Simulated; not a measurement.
# Mg4Pt2Si, PBE: a self-consistent calculation at fixed positions

Program: an electronic-structure code (development build), plane waves with its own PAW datasets. The cell is a crystal's, with a point defect. It was generated, and needn't be a real material.

## Input

Lengths are in Å, energies in eV and positions fractional. Keys for the starting density, mixing and convergence are left out.

```yaml
crystal:
  lattice:
    - [2.135314, 3.606938, -0.004772]
    - [-2.235018, 3.664502, -0.059486]
    - [0.109866, -0.074496, 8.83548]
  atoms:
    - { symbol: Mg, position: [0.349678, 0.309238, 0.572283] }
    - { symbol: Mg, position: [0.644605, 0.662878, 0.075691] }
    - { symbol: Mg, position: [0.340355, 0.315325, 0.922749] }
    - { symbol: Mg, position: [0.66047, 0.670952, 0.424836] }
    - { symbol: Pt, position: [0.326349, 0.311674, 0.259416] }
    - { symbol: Pt, position: [0.657638, 0.655887, 0.746558] }
    - { symbol: Si, position: [0.973332, 0.988764, 0.253147] }
kpoints:
  mp_grid: { grid: [5, 5, 2], shift: [0.0, 0.5, 0.5] }
magnetization:
  spin_polarized: false
scf:
  occupations: { method: fermi_dirac }
  lower_state_search: "off"
hamiltonian:
  pseudopotentials: { kind: paw }
  xc: pbe
basis:
  ecutwfc: 420
```

## Result

- Free energy: -33379.9433 eV per cell, -4768.5633 eV per atom (its zero depends on the PAW datasets)
- Energy extrapolated to zero smearing: -33379.9118 eV per cell
- Valence electrons: 80
- k-points at the start of the run: 25
- Spin: not polarised

Electrons near each atom are the smooth valence density's integral over a sphere (radii in Å: Mg 1.40, Pt 1.40, Si 1.40). The spheres may overlap, only waves up to 11 Å⁻¹ are summed, and the values aren't ionic charges.

| Atom | Electrons |
|---|---|
| Mg 1 | 8.97 |
| Mg 2 | 9.04 |
| Mg 3 | 8.91 |
| Mg 4 | 9.11 |
| Pt 5 | 17.17 |
| Pt 6 | 16.80 |
| Si 7 | 3.48 |

Long-wave Fourier components of the smooth valence density, as its integral over the cell times exp(-iG·r), in electrons:

| h k l | d, Å | Re | Im |
|---|---|---|---|
| 0 0 1 | 8.832 | -1.59 | -3.41 |
| 0 0 2 | 4.416 | -11.2 | 1.42 |
| 0 1 0 | 3.789 | -24.1 | -1.93 |
| 1 0 0 | 3.701 | -28.8 | -0.41 |
| 1 1 0 | 3.634 | -26.4 | -2.78 |
| 0 1 -1 | 3.521 | 9.29 | 3.40 |
| 0 1 1 | 3.445 | -9.21 | -2.36 |
| 1 0 1 | 3.429 | -9.19 | -2.45 |
| 1 0 -1 | 3.398 | 9.71 | 2.21 |
| 1 1 -1 | 3.381 | -7.41 | -1.82 |
| 1 1 1 | 3.341 | 10.1 | 0.07 |
| 0 0 3 | 2.944 | 1.93 | 0.84 |
| 0 1 -2 | 2.919 | 0.06 | 0.59 |
| 1 0 2 | 2.854 | 1.79 | 0.52 |

This state isn't known to be the ground state.
